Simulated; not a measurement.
# Fe2Cs2Te4, a composed functional: a self-consistent calculation at fixed positions

Program: an electronic-structure code (development build), plane waves with its own PAW datasets. The cell is a known structure type with other elements put in, then strained and with its atoms displaced. It was generated, and needn't be a real material.

## Input

Lengths are in Å, energies in eV and positions fractional. Keys for the starting density, mixing and convergence are left out.

```yaml
crystal:
  lattice:
    - [4.018573, 6.521137, -0.005276]
    - [4.002546, -6.511264, -0.047887]
    - [2.295929, -0.015516, -5.619181]
  atoms:
    - { symbol: Fe, position: [0.977306, 0.977699, 0.766948] }
    - { symbol: Fe, position: [0.991923, 0.963487, 0.238366] }
    - { symbol: Cs, position: [0.366328, 0.657581, 0.739886] }
    - { symbol: Cs, position: [0.633626, 0.332817, 0.270884] }
    - { symbol: Te, position: [0.282854, 0.083566, 0.916388] }
    - { symbol: Te, position: [0.934602, 0.674701, 0.612721] }
    - { symbol: Te, position: [0.704787, 0.91479, 0.118129] }
    - { symbol: Te, position: [0.098385, 0.344393, 0.408347] }
kpoints:
  mp_grid: { grid: [3, 3, 3], shift: [0.5, 0.5, 0.0] }
magnetization:
  spin_polarized: false
scf:
  occupations: { method: gaussian, width: 0.0273 }
  lower_state_search: "off"
hamiltonian:
  pseudopotentials: { kind: paw }
  xc: { exchange: { rpw86: 0.85, pbe: 0.15 }, correlation: pbesol }
basis:
  ecutwfc: 420
```

## Result

- Free energy: -48605.9907 eV per cell, -6075.7488 eV per atom (its zero depends on the PAW datasets)
- Energy extrapolated to zero smearing: -48605.9888 eV per cell
- Valence electrons: 114
- k-points at the start of the run: 14
- Spin: not polarised

Electrons near each atom are the smooth valence density's integral over a sphere (radii in Å: Fe 1.40, Cs 1.40, Te 1.40). The spheres may overlap, only waves up to 11 Å⁻¹ are summed, and the values aren't ionic charges.

| Atom | Electrons |
|---|---|
| Fe 1 | 15.57 |
| Fe 2 | 15.78 |
| Cs 3 | 6.68 |
| Cs 4 | 6.67 |
| Te 5 | 14.24 |
| Te 6 | 14.12 |
| Te 7 | 14.24 |
| Te 8 | 14.03 |

Long-wave Fourier components of the smooth valence density, as its integral over the cell times exp(-iG·r), in electrons:

| h k l | d, Å | Re | Im |
|---|---|---|---|
| 1 -1 0 | 6.516 | 32.8 | -2.14 |
| 1 0 0 | 6.452 | 37.7 | 0.02 |
| 0 1 0 | 6.425 | 31.7 | 6.15 |
| 0 0 1 | 5.604 | 1.35 | -0.94 |
| 0 1 1 | 5.173 | 17.4 | -1.59 |
| 1 0 1 | 5.162 | -5.00 | 3.44 |
| 1 -1 -1 | 4.263 | -7.54 | -1.77 |
| 1 -1 1 | 4.235 | 24.4 | -2.48 |
| 1 1 1 | 3.842 | 8.46 | -1.22 |
| 2 -1 0 | 3.755 | 21.2 | -3.20 |
| 1 -2 0 | 3.739 | 29.6 | -7.21 |
| 1 1 0 | 3.703 | -1.61 | 9.71 |
| 1 0 -1 | 3.671 | -27.7 | -1.93 |
| 0 1 -1 | 3.657 | 37.5 | 1.84 |

This state isn't known to be the ground state.
